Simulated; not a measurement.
# SnAu2Cl6, PBE: a self-consistent calculation at fixed positions

Program: an electronic-structure code (development build), plane waves with its own PAW datasets. The cell is a known structure type with other elements put in, then strained and with its atoms displaced. It was generated, and needn't be a real material.

## Input

Lengths are in Å, energies in eV and positions fractional. Keys for the starting density, mixing and convergence are left out.

```yaml
crystal:
  lattice:
    - [0.067003, 4.647528, 4.626104]
    - [4.748705, 0.007467, 4.68564]
    - [4.786635, 4.744994, -0.030463]
  atoms:
    - { symbol: Sn, position: [0.005397, 0.005328, 0.998421] }
    - { symbol: Au, position: [0.235725, 0.24776, 0.279827] }
    - { symbol: Au, position: [0.782254, 0.744807, 0.741728] }
    - { symbol: Cl, position: [0.744988, 0.239242, 0.236698] }
    - { symbol: Cl, position: [0.266404, 0.74118, 0.215531] }
    - { symbol: Cl, position: [0.257042, 0.739785, 0.776605] }
    - { symbol: Cl, position: [0.764739, 0.241317, 0.753581] }
    - { symbol: Cl, position: [0.25363, 0.225151, 0.738876] }
    - { symbol: Cl, position: [0.788785, 0.744571, 0.251231] }
kpoints:
  mp_grid: { grid: [4, 4, 4], shift: [0.5, 0.0, 0.5] }
magnetization:
  spin_polarized: false
scf:
  occupations: { method: gaussian, width: 0.0988 }
  lower_state_search: "off"
hamiltonian:
  pseudopotentials: { kind: paw }
  xc: pbe
basis:
  ecutwfc: 420
```

## Result

- Free energy: -38799.2506 eV per cell, -4311.0278 eV per atom (its zero depends on the PAW datasets)
- Energy extrapolated to zero smearing: -38799.2506 eV per cell
- Valence electrons: 94
- k-points at the start of the run: 32
- Spin: not polarised

Electrons near each atom are the smooth valence density's integral over a sphere (radii in Å: Sn 1.40, Au 1.40, Cl 1.28). The spheres may overlap, only waves up to 11 Å⁻¹ are summed, and the values aren't ionic charges.

| Atom | Electrons |
|---|---|
| Sn 1 | 13.09 |
| Au 2 | 17.42 |
| Au 3 | 17.41 |
| Cl 4 | 6.31 |
| Cl 5 | 6.31 |
| Cl 6 | 6.27 |
| Cl 7 | 6.28 |
| Cl 8 | 6.34 |
| Cl 9 | 6.31 |

Long-wave Fourier components of the smooth valence density, as its integral over the cell times exp(-iG·r), in electrons:

| h k l | d, Å | Re | Im |
|---|---|---|---|
| 0 0 1 | 5.489 | 9.89 | 0.44 |
| 1 1 1 | 5.442 | 16.3 | -0.46 |
| 0 1 0 | 5.431 | 11.8 | -0.25 |
| 1 0 0 | 5.340 | 16.7 | -0.83 |
| 0 1 1 | 4.733 | -9.37 | 3.77 |
| 1 0 1 | 4.691 | -9.42 | 1.99 |
| 1 1 0 | 4.670 | -8.97 | 0.85 |
| 1 1 2 | 3.370 | 26.2 | -5.54 |
| 0 1 -1 | 3.342 | 25.8 | 2.59 |
| 1 2 1 | 3.335 | 26.4 | -3.28 |
| 1 0 -1 | 3.314 | 25.1 | -0.59 |
| 1 -1 0 | 3.295 | 25.4 | -1.96 |
| 2 1 1 | 3.278 | 25.6 | -3.22 |
| 1 2 2 | 2.866 | 6.79 | 0.20 |

This state isn't known to be the ground state.
